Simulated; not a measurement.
# Th2Cl8, Hartree-Fock: a self-consistent calculation at fixed positions

Program: an electronic-structure code (development build), plane waves with its own PAW datasets. The cell is strained, with displaced atoms. It was generated, and needn't be a real material.

## Input

Lengths are in Å, energies in eV and positions fractional. Keys for the starting density, mixing and convergence are left out.

```yaml
crystal:
  lattice:
    - [-4.254931, 4.073705, 3.673466]
    - [4.185514, -4.111679, 3.637787]
    - [4.351989, 4.208736, -3.716555]
  atoms:
    - { symbol: Th, position: [0.075867, 0.880818, 0.241219] }
    - { symbol: Th, position: [0.828994, 0.063145, 0.725916] }
    - { symbol: Cl, position: [0.316352, 0.750319, 0.528256] }
    - { symbol: Cl, position: [0.81662, 0.760225, 0.461631] }
    - { symbol: Cl, position: [0.689995, 0.751283, 0.919646] }
    - { symbol: Cl, position: [0.806942, 0.351815, 0.045434] }
    - { symbol: Cl, position: [0.683819, 0.258377, 0.430844] }
    - { symbol: Cl, position: [0.205325, 0.660472, 0.938764] }
    - { symbol: Cl, position: [0.297507, 0.205495, 0.026385] }
    - { symbol: Cl, position: [0.182345, 0.294752, 0.530914] }
kpoints:
  mp_grid: { grid: [2, 2, 2], shift: [0, 0, 0] }
magnetization:
  spin_polarized: false
scf:
  occupations: { method: fermi_dirac }
hamiltonian:
  pseudopotentials: { kind: paw }
  xc: hf
basis:
  ecutwfc: 420
```

## Result

The hybrid ran on the mesh above. Its free energy and density were then corrected to a 4×3×3 mesh, by adding the change that a PBE run showed between the two meshes.

- Free energy: -34695.6098 eV per cell, -3469.5610 eV per atom (its zero depends on the PAW datasets)
- Valence electrons: 80
- k-points at the start of the run: 8
- Spin: not polarised

Electrons near each atom are the smooth valence density's integral over a sphere (radii in Å: Th 1.40, Cl 1.28). The spheres may overlap, only waves up to 11 Å⁻¹ are summed, and the values aren't ionic charges.

| Atom | Electrons |
|---|---|
| Th 1 | 8.19 |
| Th 2 | 8.26 |
| Cl 3 | 6.35 |
| Cl 4 | 6.52 |
| Cl 5 | 6.42 |
| Cl 6 | 6.37 |
| Cl 7 | 6.28 |
| Cl 8 | 6.30 |
| Cl 9 | 6.29 |
| Cl 10 | 6.35 |

Long-wave Fourier components of the smooth valence density, as its integral over the cell times exp(-iG·r), in electrons:

| h k l | d, Å | Re | Im |
|---|---|---|---|
| 0 0 1 | 6.012 | -1.25 | 0.66 |
| 1 -1 0 | 5.876 | 1.70 | 0.92 |
| 1 0 -1 | 5.604 | 4.47 | 1.78 |
| 0 1 -1 | 5.508 | -4.29 | -0.73 |
| 0 1 0 | 5.502 | 6.48 | 2.74 |
| 1 0 0 | 5.453 | 10.4 | 2.78 |
| 1 -1 -1 | 4.267 | 15.6 | -4.15 |
| 1 -1 1 | 4.140 | -16.4 | -3.39 |
| 1 1 -1 | 3.655 | -1.36 | -0.42 |
| 1 0 -2 | 3.422 | 0.43 | -1.82 |
| 0 1 -2 | 3.367 | -2.81 | -0.35 |
| 0 1 1 | 3.363 | -3.57 | 0.30 |
| 2 -1 -1 | 3.358 | -5.47 | 2.44 |
| 1 -2 0 | 3.327 | 7.08 | -1.95 |

This state isn't known to be the ground state.
